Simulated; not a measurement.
# La4Pb2Zn10, a composed functional: a self-consistent calculation at fixed positions

Program: an electronic-structure code (development build), plane waves with its own PAW datasets. The cell is strained, with displaced atoms. It was generated, and needn't be a real material.

## Input

Lengths are in Å, energies in eV and positions fractional. Keys for the starting density, mixing and convergence are left out.

```yaml
crystal:
  lattice:
    - [4.491059, 0.035513, 0.007706]
    - [2.179894, -8.343932, 0.018792]
    - [-0.015518, 0.016276, -9.151402]
  atoms:
    - { symbol: La, position: [0.768946, 0.418346, 0.75731] }
    - { symbol: La, position: [0.213202, 0.572171, 0.247406] }
    - { symbol: La, position: [0.016793, 0.999766, 0.993379] }
    - { symbol: La, position: [0.007308, 0.992804, 0.489078] }
    - { symbol: Pb, position: [0.453706, 0.133082, 0.740274] }
    - { symbol: Pb, position: [0.552129, 0.876821, 0.245468] }
    - { symbol: Zn, position: [0.166212, 0.620136, 0.908248] }
    - { symbol: Zn, position: [0.874575, 0.355115, 0.370527] }
    - { symbol: Zn, position: [0.840049, 0.347822, 0.125324] }
    - { symbol: Zn, position: [0.160248, 0.618029, 0.618833] }
    - { symbol: Zn, position: [0.344113, 0.326521, 0.979071] }
    - { symbol: Zn, position: [0.671528, 0.669628, 0.495533] }
    - { symbol: Zn, position: [0.673903, 0.681841, 0.019893] }
    - { symbol: Zn, position: [0.318435, 0.297577, 0.501542] }
    - { symbol: Zn, position: [0.581086, 0.789013, 0.753808] }
    - { symbol: Zn, position: [0.390554, 0.235367, 0.243069] }
kpoints:
  mp_grid: { grid: [4, 2, 2], shift: [0.5, 0.0, 0.0] }
magnetization:
  spin_polarized: false
scf:
  occupations: { method: gaussian, width: 0.1554 }
  lower_state_search: "off"
hamiltonian:
  pseudopotentials: { kind: paw }
  xc: { exchange: { rpw86: 0.17, slater: 0.83 }, correlation: lda }
basis:
  ecutwfc: 420
```

## Result

- Free energy: -80572.6503 eV per cell, -5035.7906 eV per atom (its zero depends on the PAW datasets)
- Energy extrapolated to zero smearing: -80572.6019 eV per cell
- Valence electrons: 192
- k-points at the start of the run: 8
- Spin: not polarised

Electrons near each atom are the smooth valence density's integral over a sphere (radii in Å: La 1.40, Pb 1.40, Zn 1.40). The spheres may overlap, only waves up to 11 Å⁻¹ are summed, and the values aren't ionic charges.

| Atom | Electrons |
|---|---|
| La 1 | 8.30 |
| La 2 | 8.32 |
| La 3 | 8.17 |
| La 4 | 8.18 |
| Pb 5 | 12.31 |
| Pb 6 | 12.27 |
| Zn 7 | 11.45 |
| Zn 8 | 11.59 |
| Zn 9 | 11.54 |
| Zn 10 | 11.35 |
| Zn 11 | 11.48 |
| Zn 12 | 11.35 |
| Zn 13 | 11.46 |
| Zn 14 | 11.50 |
| Zn 15 | 11.22 |
| Zn 16 | 11.44 |

Long-wave Fourier components of the smooth valence density, as its integral over the cell times exp(-iG·r), in electrons:

| h k l | d, Å | Re | Im |
|---|---|---|---|
| 0 0 1 | 9.151 | 2.21 | -2.84 |
| 0 1 0 | 8.361 | -25.5 | -4.34 |
| 0 1 -1 | 6.184 | 13.0 | 1.05 |
| 0 1 1 | 6.162 | -17.4 | 2.35 |
| 0 0 2 | 4.576 | 2.88 | -0.72 |
| 1 0 0 | 4.354 | -16.9 | -3.24 |
| 1 1 0 | 4.320 | -29.5 | -0.04 |
| 0 2 0 | 4.180 | -29.3 | 0.91 |
| 0 1 -2 | 4.020 | -15.5 | 4.51 |
| 0 1 2 | 4.008 | -10.6 | 4.10 |
| 1 0 -1 | 3.936 | -8.79 | 5.18 |
| 1 0 1 | 3.928 | 4.64 | -3.60 |
| 1 1 -1 | 3.913 | 15.4 | 2.19 |
| 1 1 1 | 3.900 | -7.05 | 3.19 |

This state isn't known to be the ground state.
